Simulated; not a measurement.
# Li4Lu2, PBE: a self-consistent calculation at fixed positions

Program: an electronic-structure code (development build), plane waves with its own PAW datasets. The cell is a known structure type with other elements put in, then strained and with its atoms displaced. It was generated, and needn't be a real material.

## Input

Lengths are in Å, energies in eV and positions fractional. Keys for the starting density, mixing and convergence are left out.

```yaml
crystal:
  lattice:
    - [0.004003, 4.306805, 4.322834]
    - [4.315584, 0.005587, 4.321251]
    - [4.336901, 4.326538, -0.01573]
  atoms:
    - { symbol: Li, position: [0.680368, 0.637642, 0.600874] }
    - { symbol: Li, position: [0.194301, 0.596126, 0.610294] }
    - { symbol: Li, position: [0.632582, 0.558168, 0.152006] }
    - { symbol: Li, position: [0.621203, 0.125575, 0.616365] }
    - { symbol: Lu, position: [0.01737, 0.060061, 0.92312] }
    - { symbol: Lu, position: [0.184254, 0.298374, 0.296122] }
kpoints:
  mp_grid: { grid: [4, 4, 4], shift: [0.0, 0.0, 0.0] }
magnetization:
  spin_polarized: false
scf:
  occupations: { method: fermi_dirac }
  lower_state_search: "off"
hamiltonian:
  pseudopotentials: { kind: paw }
  xc: pbe
basis:
  ecutwfc: 420
```

## Result

- Free energy: -30281.9539 eV per cell, -5046.9923 eV per atom (its zero depends on the PAW datasets)
- Energy extrapolated to zero smearing: -30281.8694 eV per cell
- Valence electrons: 62
- k-points at the start of the run: 36
- Spin: not polarised

Electrons near each atom are the smooth valence density's integral over a sphere (radii in Å: Li 1.40, Lu 1.40). The spheres may overlap, only waves up to 11 Å⁻¹ are summed, and the values aren't ionic charges.

| Atom | Electrons |
|---|---|
| Li 1 | 2.56 |
| Li 2 | 2.54 |
| Li 3 | 2.53 |
| Li 4 | 2.53 |
| Lu 5 | 22.68 |
| Lu 6 | 22.69 |

Long-wave Fourier components of the smooth valence density, as its integral over the cell times exp(-iG·r), in electrons:

| h k l | d, Å | Re | Im |
|---|---|---|---|
| 0 0 1 | 5.013 | 8.42 | -7.80 |
| 1 1 1 | 4.989 | 22.3 | 16.7 |
| 1 0 0 | 4.983 | 26.1 | -18.4 |
| 0 1 0 | 4.980 | 9.24 | -25.7 |
| 1 1 0 | 4.330 | -1.85 | -11.4 |
| 0 1 1 | 4.324 | 3.48 | 13.5 |
| 1 0 1 | 4.314 | -0.27 | 4.82 |
| 1 0 -1 | 3.066 | 27.4 | 1.27 |
| 1 1 2 | 3.063 | 30.6 | 0.41 |
| 0 1 -1 | 3.061 | 28.6 | -14.4 |
| 1 2 1 | 3.054 | 31.0 | -12.9 |
| 2 1 1 | 3.051 | 34.5 | 4.54 |
| 1 -1 0 | 3.045 | 29.6 | 15.6 |
| 1 1 -1 | 2.616 | 18.1 | -28.9 |

This state isn't known to be the ground state.
